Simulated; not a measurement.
# Y8, PBE: a self-consistent calculation at fixed positions

Program: an electronic-structure code (development build), plane waves with its own PAW datasets. The cell is strained, with displaced atoms. It was generated, and needn't be a real material.

## Input

Lengths are in Å, energies in eV and positions fractional. Keys for the starting density, mixing and convergence are left out.

```yaml
crystal:
  lattice:
    - [3.772251, 0.028788, -5.818189]
    - [-3.737628, 6.186046, -0.0096]
    - [3.635491, -0.067767, 5.732034]
  atoms:
    - { symbol: "Y", position: [0.071489, 0.350395, 0.289883] }
    - { symbol: "Y", position: [0.016351, 0.827134, 0.264358] }
    - { symbol: "Y", position: [0.531992, 0.318644, 0.778121] }
    - { symbol: "Y", position: [0.495526, 0.822214, 0.812055] }
    - { symbol: "Y", position: [0.488421, 0.161073, 0.212688] }
    - { symbol: "Y", position: [0.423838, 0.646342, 0.211502] }
    - { symbol: "Y", position: [0.950716, 0.146386, 0.689934] }
    - { symbol: "Y", position: [0.904193, 0.621917, 0.670175] }
kpoints:
  mp_grid: { grid: [3, 3, 4], shift: [0.0, 0.5, 0.5] }
magnetization:
  spin_polarized: false
scf:
  occupations: { method: cold, width: 0.0155 }
  lower_state_search: "off"
hamiltonian:
  pseudopotentials: { kind: paw }
  xc: pbe
basis:
  ecutwfc: 420
```

## Result

- Free energy: -30788.6403 eV per cell, -3848.5800 eV per atom (its zero depends on the PAW datasets)
- Energy extrapolated to zero smearing: -30788.6401 eV per cell
- Valence electrons: 88
- k-points at the start of the run: 18
- Spin: not polarised

Electrons near each atom are the smooth valence density's integral over a sphere (radii in Å: Y 1.40). The spheres may overlap, only waves up to 11 Å⁻¹ are summed, and the values aren't ionic charges.

| Atom | Electrons |
|---|---|
| Y 1 | 8.88 |
| Y 2 | 8.82 |
| Y 3 | 8.84 |
| Y 4 | 8.86 |
| Y 5 | 8.90 |
| Y 6 | 8.88 |
| Y 7 | 8.82 |
| Y 8 | 8.86 |

Long-wave Fourier components of the smooth valence density, as its integral over the cell times exp(-iG·r), in electrons:

| h k l | d, Å | Re | Im |
|---|---|---|---|
| 0 1 0 | 6.166 | -2.68 | -0.80 |
| 1 0 -1 | 5.773 | -0.57 | -0.52 |
| 1 -1 0 | 5.612 | -1.81 | 0.28 |
| 1 0 0 | 5.611 | -1.69 | -0.25 |
| 0 1 -1 | 5.557 | 0.52 | 1.30 |
| 0 0 1 | 5.476 | -1.36 | -1.67 |
| 1 1 -1 | 4.251 | -5.94 | -0.30 |
| 1 -1 -1 | 4.179 | -3.32 | 0.99 |
| 1 -1 1 | 3.703 | 0.24 | 1.18 |
| 0 2 -1 | 3.450 | -3.18 | 2.39 |
| 1 -2 0 | 3.443 | 0.88 | 0.09 |
| 1 1 0 | 3.443 | 0.01 | 1.35 |
| 0 1 1 | 3.392 | 3.19 | 2.17 |
| 2 0 -1 | 3.330 | 7.13 | -0.43 |

This state isn't known to be the ground state.
